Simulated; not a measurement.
# Lu7Te2RhIr, a composed functional: a self-consistent calculation at fixed positions

Program: an electronic-structure code (development build), plane waves with its own PAW datasets. The cell is a crystal's, with a point defect. It was generated, and needn't be a real material.

## Input

Lengths are in Å, energies in eV and positions fractional. Keys for the starting density, mixing and convergence are left out.

```yaml
crystal:
  lattice:
    - [-1.870878, 7.537333, 4.691937]
    - [3.716315, 0.01596, -0.036118]
    - [1.933296, 7.414715, -4.469145]
  atoms:
    - { symbol: Lu, position: [0.99911, 0.955785, 0.99897] }
    - { symbol: Te, position: [0.262176, 0.726675, 0.708895] }
    - { symbol: Lu, position: [0.889475, 0.250373, 0.37928] }
    - { symbol: Lu, position: [0.645011, 0.24828, 0.09001] }
    - { symbol: Rh, position: [0.711616, 0.934877, 0.829775] }
    - { symbol: Ir, position: [0.178802, 0.889246, 0.297101] }
    - { symbol: Lu, position: [0.342631, 0.623238, 0.03659] }
    - { symbol: Lu, position: [0.973904, 0.673128, 0.68354] }
    - { symbol: Lu, position: [0.285192, 0.330636, 0.452023] }
    - { symbol: Lu, position: [0.559461, 0.455907, 0.711129] }
    - { symbol: Te, position: [0.669292, 0.654189, 0.335814] }
kpoints:
  mp_grid: { grid: [3, 5, 3], shift: [0.5, 0.0, 0.0] }
magnetization:
  spin_polarized: false
scf:
  occupations: { method: fermi_dirac }
  lower_state_search: "off"
hamiltonian:
  pseudopotentials: { kind: paw }
  xc: { exchange: { pbe: 0.5, rpw86: 0.5 }, correlation: pbe }
basis:
  ecutwfc: 420
```

## Result

- Free energy: -135789.6865 eV per cell, -12344.5170 eV per atom (its zero depends on the PAW datasets)
- Energy extrapolated to zero smearing: -135789.5832 eV per cell
- Valence electrons: 241
- k-points at the start of the run: 23
- Spin: not polarised

Electrons near each atom are the smooth valence density's integral over a sphere (radii in Å: Lu 1.40, Te 1.40, Rh 1.40, Ir 1.40). The spheres may overlap, only waves up to 11 Å⁻¹ are summed, and the values aren't ionic charges.

| Atom | Electrons |
|---|---|
| Lu 1 | 22.85 |
| Te 2 | 14.46 |
| Lu 3 | 22.96 |
| Lu 4 | 23.01 |
| Rh 5 | 16.42 |
| Ir 6 | 16.06 |
| Lu 7 | 23.02 |
| Lu 8 | 23.12 |
| Lu 9 | 23.20 |
| Lu 10 | 23.02 |
| Te 11 | 14.46 |

Long-wave Fourier components of the smooth valence density, as its integral over the cell times exp(-iG·r), in electrons:

| h k l | d, Å | Re | Im |
|---|---|---|---|
| 1 0 0 | 7.892 | 5.18 | 3.02 |
| 0 0 1 | 7.683 | 3.28 | 3.79 |
| 1 0 1 | 7.473 | -18.1 | 7.79 |
| 1 0 -1 | 4.560 | -7.28 | 15.6 |
| 2 0 1 | 4.429 | 17.5 | 15.6 |
| 1 0 2 | 4.318 | -2.52 | -5.28 |
| 2 0 0 | 3.946 | -10.9 | -3.69 |
| 0 0 2 | 3.841 | -0.15 | 2.82 |
| 2 0 2 | 3.737 | -18.8 | 5.34 |
| 0 1 1 | 3.614 | -6.93 | 4.07 |
| 1 -1 0 | 3.598 | 13.9 | -5.36 |
| 1 -1 -1 | 3.465 | -21.1 | 0.44 |
| 0 1 0 | 3.418 | -18.5 | 7.11 |
| 2 -1 0 | 3.147 | -0.34 | -17.3 |

This state isn't known to be the ground state.
